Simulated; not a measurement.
# O6S2Tl6N2, a composed functional: a self-consistent calculation at fixed positions

Program: an electronic-structure code (development build), plane waves with its own PAW datasets. The cell is a known structure type with other elements put in, at an estimated volume. It was generated, and needn't be a real material.

## Input

Lengths are in Å, energies in eV and positions fractional. Keys for the starting density, mixing and convergence are left out.

```yaml
crystal:
  lattice:
    - [4.464167, 2.577389, 3.999571]
    - [-4.464167, 2.577389, 3.999571]
    - [0.0, -5.154779, 3.999571]
  atoms:
    - { symbol: O, position: [0.1848, 0.1373, 0.8483] }
    - { symbol: O, position: [0.8483, 0.1848, 0.1373] }
    - { symbol: O, position: [0.1373, 0.8483, 0.1848] }
    - { symbol: O, position: [0.3483, 0.6373, 0.6848] }
    - { symbol: O, position: [0.6373, 0.6848, 0.3483] }
    - { symbol: O, position: [0.6848, 0.3483, 0.6373] }
    - { symbol: S, position: [0.0, 0.0, 0.0] }
    - { symbol: S, position: [0.5, 0.5, 0.5] }
    - { symbol: Tl, position: [0.9859, 0.8343, 0.5198] }
    - { symbol: Tl, position: [0.5198, 0.9859, 0.8343] }
    - { symbol: Tl, position: [0.8343, 0.5198, 0.9859] }
    - { symbol: Tl, position: [0.0198, 0.3343, 0.4859] }
    - { symbol: Tl, position: [0.3343, 0.4859, 0.0198] }
    - { symbol: Tl, position: [0.4859, 0.0198, 0.3343] }
    - { symbol: "N", position: [0.8523, 0.8523, 0.8523] }
    - { symbol: "N", position: [0.3523, 0.3523, 0.3523] }
kpoints:
  mp_grid: { grid: [3, 3, 3], shift: [0.0, 0.0, 0.0] }
magnetization:
  spin_polarized: false
scf:
  occupations: { method: gaussian, width: 0.0508 }
  lower_state_search: "off"
hamiltonian:
  pseudopotentials: { kind: paw }
  xc: { exchange: b88, correlation: pbe }
basis:
  ecutwfc: 420
```

## Result

- Free energy: -74899.4084 eV per cell, -4681.2130 eV per atom (its zero depends on the PAW datasets)
- Energy extrapolated to zero smearing: -74899.4084 eV per cell
- Valence electrons: 136
- k-points at the start of the run: 6
- Spin: not polarised

Electrons near each atom are the smooth valence density's integral over a sphere (radii in Å: O 0.95, S 1.32, Tl 1.40, N 1.02). The spheres may overlap, only waves up to 11 Å⁻¹ are summed, and the values aren't ionic charges.

| Atom | Electrons |
|---|---|
| O 1 | 5.59 |
| O 2 | 5.59 |
| O 3 | 5.59 |
| O 4 | 5.59 |
| O 5 | 5.59 |
| O 6 | 5.59 |
| S 7 | 6.33 |
| S 8 | 6.33 |
| Tl 9 | 11.29 |
| Tl 10 | 11.29 |
| Tl 11 | 11.29 |
| Tl 12 | 11.29 |
| Tl 13 | 11.29 |
| Tl 14 | 11.29 |
| N 15 | 4.86 |
| N 16 | 4.86 |

Long-wave Fourier components of the smooth valence density, as its integral over the cell times exp(-iG·r), in electrons:

| h k l | d, Å | Re | Im |
|---|---|---|---|
| 1 1 0 | 4.740 | -1.04 | 0.35 |
| 0 1 1 | 4.740 | -1.04 | 0.35 |
| 1 0 1 | 4.740 | -1.04 | 0.35 |
| 1 -1 0 | 4.464 | 3.08 | 0.00 |
| 0 1 -1 | 4.464 | 3.08 | 0.00 |
| 1 0 -1 | 4.464 | 3.08 | 0.00 |
| 2 0 0 | 3.250 | 14.4 | 11.9 |
| 0 2 0 | 3.250 | 14.4 | 11.9 |
| 0 0 2 | 3.250 | 14.4 | 11.9 |
| 2 0 1 | 2.979 | -20.8 | 9.42 |
| 2 1 0 | 2.979 | 20.8 | -9.42 |
| 0 1 2 | 2.979 | -20.8 | 9.42 |
| 0 2 1 | 2.979 | 20.8 | -9.42 |
| 1 0 2 | 2.979 | 20.8 | -9.42 |

This state isn't known to be the ground state.
